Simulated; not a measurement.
# SrPdFe3, PBE: a self-consistent calculation at fixed positions

Program: an electronic-structure code (development build), plane waves with its own PAW datasets. The cell is a known structure type with other elements put in, at an estimated volume. It was generated, and needn't be a real material.

## Input

Lengths are in Å, energies in eV and positions fractional. Keys for the starting density, mixing and convergence are left out.

```yaml
crystal:
  lattice:
    - [0.0, 4.214772, 0.0]
    - [4.214772, 0.0, 0.0]
    - [2.107386, 2.107386, -4.940698]
  atoms:
    - { symbol: Sr, position: [0.0, 0.0, 0.0] }
    - { symbol: Pd, position: [0.642, 0.642, 0.716], spin: 1, spin_axis: [0.28738, 0.68079, -0.67375] }
    - { symbol: Fe, position: [0.745, 0.245, 0.51], spin: 4, spin_axis: [-0.38829, 0.14328, 0.91033] }
    - { symbol: Fe, position: [0.245, 0.745, 0.51], spin: 4, spin_axis: [0.28738, 0.68079, -0.67375] }
    - { symbol: Fe, position: [0.409, 0.409, 0.182], spin: 4, spin_axis: [-0.38829, 0.14328, 0.91033] }
kpoints:
  mp_grid: { grid: [5, 5, 4], shift: [0.0, 0.0, 0.0] }
magnetization:
  noncollinear: true
  spin_orbit: false
scf:
  occupations: { method: fermi_dirac, width: 0.0616 }
hamiltonian:
  pseudopotentials: { kind: paw }
  xc: pbe
basis:
  ecutwfc: 420
```

## Result

- Free energy: -23956.3790 eV per cell, -4791.2758 eV per atom (its zero depends on the PAW datasets)
- Energy extrapolated to zero smearing: -23956.3473 eV per cell
- Valence electrons: 76
- k-points at the start of the run: 51
- Spin: spinor wavefunctions
- Total spin moment of the cell: about (-1.6, 6.9, 3.8) μB

Electrons near each atom are the smooth valence density's integral over a sphere (radii in Å: Sr 1.40, Pd 1.40, Fe 1.40). The spheres may overlap, only waves up to 11 Å⁻¹ are summed, and the values aren't ionic charges. The spin moments are the program's own, under a smooth weight round each atom that overlaps its neighbours', so an atom can show some of a neighbour's spin and they needn't add up to the total.

| Atom | Electrons | Spin moment (x, y, z), μB |
|---|---|---|
| Sr 1 | 8.17 | 0.01, -0.05, -0.03 |
| Pd 2 | 17.80 | -0.08, 0.35, 0.19 |
| Fe 3 | 15.63 | -0.52, 2.22, 1.22 |
| Fe 4 | 15.63 | -0.52, 2.22, 1.21 |
| Fe 5 | 15.58 | -0.50, 2.12, 1.16 |

Long-wave Fourier components of the smooth valence density, as its integral over the cell times exp(-iG·r), in electrons:

| h k l | d, Å | Re | Im |
|---|---|---|---|
| 0 0 1 | 4.941 | -18.1 | 3.83 |
| 0 1 0 | 3.877 | -13.4 | 3.68 |
| 0 1 1 | 3.877 | -13.4 | -3.68 |
| 1 0 0 | 3.877 | -13.4 | 3.68 |
| 1 0 1 | 3.877 | -13.4 | -3.68 |
| 1 1 1 | 2.980 | 4.81 | 0.00 |
| 1 -1 0 | 2.980 | 4.81 | 0.00 |
| 0 1 2 | 2.595 | 14.4 | 5.71 |
| 0 1 -1 | 2.595 | 14.4 | -5.71 |
| 1 0 2 | 2.595 | 14.4 | 5.71 |
| 1 0 -1 | 2.595 | 14.4 | -5.71 |
| 1 1 0 | 2.552 | 26.3 | 0.85 |
| 1 1 2 | 2.552 | 26.3 | -0.85 |
| 1 -1 1 | 2.552 | 26.3 | -0.85 |

This state isn't known to be the ground state.
